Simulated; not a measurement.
# Ba2YCu3O7, a composed functional: a self-consistent calculation at fixed positions

Program: an electronic-structure code (development build), plane waves with its own PAW datasets. The cell matches entry 1001452 of the Crystallography Open Database, at 1.020 times its volume per atom.

## Input

Lengths are in Å, energies in eV and positions fractional. Keys for the starting density, mixing and convergence are left out.

```yaml
crystal:
  lattice:
    - [3.83752006, 0.0, 0.0]
    - [0.0, 3.90575964, 0.0]
    - [0.0, 0.0, 11.70570436]
  atoms:
    - { symbol: Ba, position: [0.5, 0.5, 0.1826] }
    - { symbol: Ba, position: [0.5, 0.5, 0.8174] }
    - { symbol: "Y", position: [0.5, 0.5, 0.5] }
    - { symbol: Cu, position: [0.0, 0.0, 0.0] }
    - { symbol: Cu, position: [0.0, 0.0, 0.3542] }
    - { symbol: Cu, position: [0.0, 0.0, 0.6458] }
    - { symbol: O, position: [0.0, 0.0, 0.1595] }
    - { symbol: O, position: [0.0, 0.0, 0.8405] }
    - { symbol: O, position: [0.5, 0.0, 0.3773] }
    - { symbol: O, position: [0.5, 0.0, 0.6227] }
    - { symbol: O, position: [0.0, 0.5, 0.3769] }
    - { symbol: O, position: [0.0, 0.5, 0.6231] }
    - { symbol: O, position: [0.0, 0.5, 0.0] }
kpoints:
  mp_grid: { grid: [5, 5, 2], shift: [0.0, 0.5, 0.0] }
magnetization:
  spin_polarized: false
scf:
  occupations: { method: fermi_dirac, width: 0.0872 }
hamiltonian:
  pseudopotentials: { kind: paw }
  xc: { exchange: r2scan, correlation: pbesol }
basis:
  ecutwfc: 500
```

## Result

- Free energy: -39722.0881 eV per cell, -3055.5452 eV per atom (its zero depends on the PAW datasets)
- Energy extrapolated to zero smearing: -39722.0467 eV per cell
- Valence electrons: 130
- k-points at the start of the run: 18
- Spin: not polarised

Electrons near each atom are the smooth valence density's integral over a sphere (radii in Å: Ba 1.40, Y 1.40, Cu 1.40, O 0.95). The spheres may overlap, only waves up to 11 Å⁻¹ are summed, and the values aren't ionic charges.

| Atom | Electrons |
|---|---|
| Ba 1 | 7.37 |
| Ba 2 | 7.37 |
| Y 3 | 8.87 |
| Cu 4 | 19.26 |
| Cu 5 | 19.06 |
| Cu 6 | 19.06 |
| O 7 | 5.68 |
| O 8 | 5.68 |
| O 9 | 5.74 |
| O 10 | 5.74 |
| O 11 | 5.74 |
| O 12 | 5.74 |
| O 13 | 5.66 |

Long-wave Fourier components of the smooth valence density, as its integral over the cell times exp(-iG·r), in electrons:

| h k l | d, Å | Re | Im |
|---|---|---|---|
| 0 0 1 | 11.706 | -11.4 | 0.00 |
| 0 0 2 | 5.853 | 8.83 | 0.00 |
| 0 1 0 | 3.906 | 35.9 | 0.00 |
| 0 0 3 | 3.902 | 37.5 | 0.00 |
| 1 0 0 | 3.837 | 46.4 | 0.00 |
| 0 1 1 | 3.705 | -0.55 | 0.00 |
| 0 1 -1 | 3.705 | -0.55 | 0.00 |
| 1 0 1 | 3.647 | 9.70 | 0.00 |
| 1 0 -1 | 3.647 | 9.70 | 0.00 |
| 0 1 2 | 3.249 | -2.09 | 0.00 |
| 0 1 -2 | 3.249 | -2.09 | 0.00 |
| 1 0 2 | 3.209 | 7.34 | 0.00 |
| 1 0 -2 | 3.209 | 7.34 | 0.00 |
| 0 0 4 | 2.926 | -25.5 | 0.00 |

This state isn't known to be the ground state.
